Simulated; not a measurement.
# PdRb2Cl6, a composed functional: a self-consistent calculation at fixed positions

Program: an electronic-structure code (development build), plane waves with its own PAW datasets. The cell matches entry 1010889 of the Crystallography Open Database, at 0.966 times its volume per atom.

## Input

Lengths are in Å, energies in eV and positions fractional. Keys for the starting density, mixing and convergence are left out.

```yaml
crystal:
  lattice:
    - [0.0, 4.93795453, 4.93795453]
    - [4.93795453, 0.0, 4.93795453]
    - [4.93795453, 4.93795453, 0.0]
  atoms:
    - { symbol: Pd, position: [0.0, 0.0, 0.0] }
    - { symbol: Rb, position: [0.25, 0.25, 0.25] }
    - { symbol: Rb, position: [0.75, 0.75, 0.75] }
    - { symbol: Cl, position: [0.76, 0.24, 0.24] }
    - { symbol: Cl, position: [0.24, 0.76, 0.24] }
    - { symbol: Cl, position: [0.24, 0.76, 0.76] }
    - { symbol: Cl, position: [0.76, 0.24, 0.76] }
    - { symbol: Cl, position: [0.24, 0.24, 0.76] }
    - { symbol: Cl, position: [0.76, 0.76, 0.24] }
kpoints:
  mp_grid: { grid: [3, 3, 3], shift: [0.0, 0.0, 0.0] }
magnetization:
  spin_polarized: false
scf:
  occupations: { method: cold, width: 0.0116 }
  lower_state_search: "off"
hamiltonian:
  pseudopotentials: { kind: paw }
  xc:
    exchange: { pbe: { weight: 1.0, kappa: 1.199, mu: 0.1602 } }
    correlation: pbe
basis:
  ecutwfc: 420
```

## Result

- Free energy: -19817.9252 eV per cell, -2201.9917 eV per atom (its zero depends on the PAW datasets)
- Energy extrapolated to zero smearing: -19817.9252 eV per cell
- Valence electrons: 78
- k-points at the start of the run: 4
- Spin: not polarised

Electrons near each atom are the smooth valence density's integral over a sphere (radii in Å: Pd 1.40, Rb 1.40, Cl 1.28). The spheres may overlap, only waves up to 11 Å⁻¹ are summed, and the values aren't ionic charges.

| Atom | Electrons |
|---|---|
| Pd 1 | 17.35 |
| Rb 2 | 7.45 |
| Rb 3 | 7.45 |
| Cl 4 | 6.18 |
| Cl 5 | 6.18 |
| Cl 6 | 6.18 |
| Cl 7 | 6.18 |
| Cl 8 | 6.18 |
| Cl 9 | 6.18 |

Long-wave Fourier components of the smooth valence density, as its integral over the cell times exp(-iG·r), in electrons:

| h k l | d, Å | Re | Im |
|---|---|---|---|
| 0 0 1 | 5.702 | 17.8 | 0.00 |
| 0 1 0 | 5.702 | 17.8 | 0.00 |
| 1 0 0 | 5.702 | 17.8 | 0.00 |
| 1 1 1 | 5.702 | 17.8 | 0.00 |
| 0 1 1 | 4.938 | 12.9 | 0.00 |
| 1 0 1 | 4.938 | 12.9 | 0.00 |
| 1 1 0 | 4.938 | 12.9 | 0.00 |
| 0 1 -1 | 3.492 | 14.2 | 0.00 |
| 1 0 -1 | 3.492 | 14.2 | 0.00 |
| 1 1 2 | 3.492 | 14.2 | 0.00 |
| 1 2 1 | 3.492 | 14.2 | 0.00 |
| 1 -1 0 | 3.492 | 14.2 | 0.00 |
| 2 1 1 | 3.492 | 14.2 | 0.00 |
| 0 1 2 | 2.978 | 11.0 | 0.00 |

This state isn't known to be the ground state.
